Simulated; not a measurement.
# Pb2Pd2O4, LDA with spin-orbit coupling: a self-consistent calculation at fixed positions

Program: an electronic-structure code (development build), plane waves with its own PAW datasets. The cell is strained, with displaced atoms. It was generated, and needn't be a real material.

## Input

Lengths are in Å, energies in eV and positions fractional. Keys for the starting density, mixing and convergence are left out.

```yaml
crystal:
  lattice:
    - [0.008806, 0.053291, 4.484525]
    - [4.697043, -2.759797, 2.219963]
    - [4.645827, 2.686356, -2.202087]
  atoms:
    - { symbol: Pb, position: [0.981455, 0.748014, 0.237929] }
    - { symbol: Pb, position: [0.972595, 0.268374, 0.749081] }
    - { symbol: Pd, position: [0.533718, 0.967663, 0.529882], spin: 1, spin_axis: [0.80089, 0.4631, -0.37962] }
    - { symbol: Pd, position: [0.514024, 0.496953, 0.997323], spin: 1, spin_axis: [0.80089, 0.4631, -0.37962] }
    - { symbol: O, position: [0.006356, 0.359782, 0.363966] }
    - { symbol: O, position: [0.515085, 0.141566, 0.13564] }
    - { symbol: O, position: [0.014002, 0.625208, 0.647857] }
    - { symbol: O, position: [0.50709, 0.866896, 0.822747] }
kpoints:
  mp_grid: { grid: [5, 4, 4], shift: [0.0, 0.0, 0.5] }
magnetization:
  noncollinear: true
  spin_orbit: true
scf:
  occupations: { method: fermi_dirac, width: 0.0266 }
hamiltonian:
  pseudopotentials: { kind: paw_fr }
  xc: lda
basis:
  ecutwfc: 420
```

## Result

- Free energy: -39186.8698 eV per cell, -4898.3587 eV per atom (its zero depends on the PAW datasets)
- Energy extrapolated to zero smearing: -39186.8688 eV per cell
- Valence electrons: 88
- k-points at the start of the run: 80
- Spin: spinor wavefunctions, with every site's spin moment under 0.01 μB

Electrons near each atom are the smooth valence density's integral over a sphere (radii in Å: Pb 1.40, Pd 1.40, O 0.95). The spheres may overlap, only waves up to 11 Å⁻¹ are summed, and the values aren't ionic charges.

| Atom | Electrons |
|---|---|
| Pb 1 | 12.25 |
| Pb 2 | 12.18 |
| Pd 3 | 18.00 |
| Pd 4 | 17.49 |
| O 5 | 5.64 |
| O 6 | 5.64 |
| O 7 | 5.70 |
| O 8 | 5.83 |

Long-wave Fourier components of the smooth valence density, as the integral over the cell of the density times exp(-iG·r), in electrons:

| h k l | d, Å | Re | Im |
|---|---|---|---|
| 0 1 0 | 4.771 | -1.86 | 2.21 |
| 0 0 1 | 4.706 | 0.20 | 4.01 |
| 0 1 1 | 4.671 | -13.3 | -1.30 |
| 1 1 0 | 4.049 | -13.5 | -0.14 |
| 1 0 -1 | 4.036 | -10.8 | 2.60 |
| 1 0 0 | 3.515 | -8.27 | 6.34 |
| 1 1 -1 | 3.436 | 8.51 | 2.59 |
| 1 -1 -1 | 2.818 | 36.2 | -2.03 |
| 1 1 1 | 2.800 | 36.4 | -0.66 |
| 1 2 0 | 2.785 | -34.8 | -2.29 |
| 1 0 -2 | 2.751 | -33.5 | -2.25 |
| 0 1 -1 | 2.749 | -17.9 | -3.52 |
| 0 2 1 | 2.728 | -2.49 | -1.79 |
| 0 1 2 | 2.692 | 1.14 | -4.31 |

This state isn't known to be the ground state.
